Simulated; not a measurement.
# O2Se2La2Cu2, r2SCAN: a self-consistent calculation at fixed positions

Program: an electronic-structure code (development build), plane waves with its own PAW datasets. The cell is a known structure type with other elements put in, then strained and with its atoms displaced. It was generated, and needn't be a real material.

## Input

Lengths are in Å, energies in eV and positions fractional. Keys for the starting density, mixing and convergence are left out.

```yaml
crystal:
  lattice:
    - [4.210638, -0.018833, 0.013656]
    - [-0.018833, 4.20267, 0.006726]
    - [0.029107, 0.014337, 8.998979]
  atoms:
    - { symbol: O, position: [0.267033, 0.738204, 0.004723] }
    - { symbol: O, position: [0.719561, 0.252615, 0.002324] }
    - { symbol: Se, position: [0.239345, 0.253872, 0.657235] }
    - { symbol: Se, position: [0.738909, 0.750661, 0.34489] }
    - { symbol: La, position: [0.253227, 0.2557, 0.150466] }
    - { symbol: La, position: [0.764323, 0.742872, 0.841856] }
    - { symbol: Cu, position: [0.261798, 0.756116, 0.503033] }
    - { symbol: Cu, position: [0.749692, 0.2339, 0.497931] }
kpoints:
  mp_grid: { grid: [4, 4, 2], shift: [0.0, 0.5, 0.0] }
magnetization:
  spin_polarized: false
scf:
  occupations: { method: cold, width: 0.0168 }
  lower_state_search: "off"
hamiltonian:
  pseudopotentials: { kind: paw }
  xc: r2scan
basis:
  ecutwfc: 500
```

## Result

- Free energy: -37896.8335 eV per cell, -4737.1042 eV per atom (its zero depends on the PAW datasets)
- Energy extrapolated to zero smearing: -37896.8335 eV per cell
- Valence electrons: 104
- k-points at the start of the run: 16
- Spin: not polarised

Electrons near each atom are the smooth valence density's integral over a sphere (radii in Å: O 0.95, Se 1.40, La 1.40, Cu 1.40). The spheres may overlap, only waves up to 11 Å⁻¹ are summed, and the values aren't ionic charges.

| Atom | Electrons |
|---|---|
| O 1 | 5.65 |
| O 2 | 5.65 |
| Se 3 | 15.21 |
| Se 4 | 15.20 |
| La 5 | 8.10 |
| La 6 | 8.05 |
| Cu 7 | 18.53 |
| Cu 8 | 18.54 |

Long-wave Fourier components of the smooth valence density, as its integral over the cell times exp(-iG·r), in electrons:

| h k l | d, Å | Re | Im |
|---|---|---|---|
| 0 0 1 | 8.999 | -31.0 | 0.20 |
| 0 0 2 | 4.499 | 29.5 | -0.80 |
| 1 0 0 | 4.210 | -2.45 | -0.06 |
| 0 1 0 | 4.202 | 1.05 | 0.05 |
| 1 0 1 | 3.823 | 11.9 | 1.46 |
| 0 1 1 | 3.812 | 8.37 | -0.81 |
| 1 0 -1 | 3.804 | -12.1 | -2.44 |
| 0 1 -1 | 3.803 | -14.0 | -0.11 |
| 1 0 2 | 3.084 | -32.0 | -0.97 |
| 0 1 2 | 3.076 | -25.3 | 0.26 |
| 0 1 -2 | 3.066 | 28.9 | -0.34 |
| 1 0 -2 | 3.064 | 26.5 | 0.80 |
| 0 0 3 | 3.000 | -6.38 | -1.35 |
| 1 -1 0 | 2.988 | -8.46 | 3.19 |

This state isn't known to be the ground state.
